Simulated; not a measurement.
# ErGe2Ir2, PBE: a self-consistent calculation at fixed positions

Program: an electronic-structure code (development build), plane waves with its own PAW datasets. The cell is a known structure type with other elements put in, then strained and with its atoms displaced. It was generated, and needn't be a real material.

## Input

Lengths are in Å, energies in eV and positions fractional. Keys for the starting density, mixing and convergence are left out.

```yaml
crystal:
  lattice:
    - [0.079102, 4.309034, -0.085397]
    - [4.126825, 0.079102, 0.069176]
    - [2.016919, 2.300288, -4.922402]
  atoms:
    - { symbol: Er, position: [0.01123, 0.047597, 0.987224] }
    - { symbol: Ge, position: [0.383893, 0.340439, 0.220942] }
    - { symbol: Ge, position: [0.610584, 0.629056, 0.753968] }
    - { symbol: Ir, position: [0.745604, 0.171621, 0.491868] }
    - { symbol: Ir, position: [0.323186, 0.762525, 0.468254] }
kpoints:
  mp_grid: { grid: [5, 5, 4], shift: [0.0, 0.0, 0.5] }
magnetization:
  spin_polarized: false
scf:
  occupations: { method: fermi_dirac }
  lower_state_search: "off"
hamiltonian:
  pseudopotentials: { kind: paw }
  xc: pbe
basis:
  ecutwfc: 420
```

## Result

- Free energy: -44548.1954 eV per cell, -8909.6391 eV per atom (its zero depends on the PAW datasets)
- Energy extrapolated to zero smearing: -44547.9028 eV per cell
- Valence electrons: 84
- k-points at the start of the run: 50
- Spin: not polarised

Electrons near each atom are the smooth valence density's integral over a sphere (radii in Å: Er 1.40, Ge 1.40, Ir 1.40). The spheres may overlap, only waves up to 11 Å⁻¹ are summed, and the values aren't ionic charges.

| Atom | Electrons |
|---|---|
| Er 1 | 20.06 |
| Ge 2 | 13.65 |
| Ge 3 | 13.79 |
| Ir 4 | 16.33 |
| Ir 5 | 16.22 |

Long-wave Fourier components of the smooth valence density, as its integral over the cell times exp(-iG·r), in electrons:

| h k l | d, Å | Re | Im |
|---|---|---|---|
| 0 0 1 | 4.909 | -6.53 | -1.78 |
| 1 0 1 | 4.005 | 5.08 | -1.77 |
| 1 0 0 | 3.882 | -5.70 | -0.18 |
| 0 1 0 | 3.850 | 9.32 | -4.82 |
| 0 1 1 | 3.754 | -6.72 | -8.46 |
| 1 1 1 | 3.036 | 14.9 | -2.63 |
| 1 -1 0 | 2.921 | 14.9 | 9.82 |
| 1 0 2 | 2.660 | 22.4 | 3.05 |
| 0 1 -1 | 2.609 | 18.9 | -5.18 |
| 1 1 2 | 2.587 | 32.3 | 2.21 |
| 1 1 0 | 2.578 | 25.8 | -4.94 |
| 1 -1 1 | 2.572 | 26.7 | -0.95 |
| 1 0 -1 | 2.553 | 27.6 | -4.31 |
| 0 1 2 | 2.520 | 22.0 | 1.11 |

This state isn't known to be the ground state.
